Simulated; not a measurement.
# Si2Dy, PBE: a self-consistent calculation at fixed positions

Program: an electronic-structure code (development build), plane waves with its own PAW datasets. The cell matches entry 1529989 of the Crystallography Open Database, at 0.992 times its volume per atom.

## Input

Lengths are in Å, energies in eV and positions fractional. Keys for the starting density, mixing and convergence are left out.

```yaml
crystal:
  lattice:
    - [3.820258, 0.0, 0.0]
    - [-1.910129, 3.308444, 0.0]
    - [0.0, 0.0, 4.099546]
  atoms:
    - { symbol: Si, position: [0.3333, 0.6667, 0.5] }
    - { symbol: Si, position: [0.6666, 0.3333, 0.5] }
    - { symbol: Dy, position: [0.0, 0.0, 0.0] }
kpoints:
  mp_grid: { grid: [5, 5, 5], shift: [0.0, 0.0, 0.0] }
magnetization:
  spin_polarized: false
scf:
  occupations: { method: fermi_dirac }
  lower_state_search: "off"
hamiltonian:
  pseudopotentials: { kind: paw }
  xc: pbe
basis:
  ecutwfc: 420
```

## Result

- Free energy: -11875.0737 eV per cell, -3958.3579 eV per atom (its zero depends on the PAW datasets)
- Energy extrapolated to zero smearing: -11874.7342 eV per cell
- Valence electrons: 28
- k-points at the start of the run: 27
- Spin: not polarised

Electrons near each atom are the smooth valence density's integral over a sphere (radii in Å: Si 1.40, Dy 1.40). The spheres may overlap, only waves up to 11 Å⁻¹ are summed, and the values aren't ionic charges.

| Atom | Electrons |
|---|---|
| Si 1 | 3.97 |
| Si 2 | 3.97 |
| Dy 3 | 18.05 |

Long-wave Fourier components of the smooth valence density, as the integral over the cell of the density times exp(-iG·r), in electrons:

| h k l | d, Å | Re | Im |
|---|---|---|---|
| 0 0 1 | 4.099 | 11.2 | 0.00 |
| 0 1 0 | 3.308 | 12.1 | 0.00 |
| 1 0 0 | 3.308 | 12.1 | 0.00 |
| 1 -1 0 | 3.308 | 12.1 | 0.00 |
| 0 1 1 | 2.575 | 11.8 | 0.00 |
| 0 1 -1 | 2.575 | 11.8 | 0.00 |
| 1 0 1 | 2.575 | 11.8 | 0.00 |
| 1 0 -1 | 2.575 | 11.8 | 0.00 |
| 1 -1 1 | 2.575 | 11.8 | 0.00 |
| 1 -1 -1 | 2.575 | 11.8 | 0.00 |
| 0 0 2 | 2.050 | 9.04 | 0.00 |
| 1 1 0 | 1.910 | 8.03 | 0.00 |
| 1 -2 0 | 1.910 | 8.03 | 0.00 |
| 2 -1 0 | 1.910 | 8.03 | 0.00 |

This state isn't known to be the ground state. Spin polarisation was switched off, and a magnetic state may lie much lower.
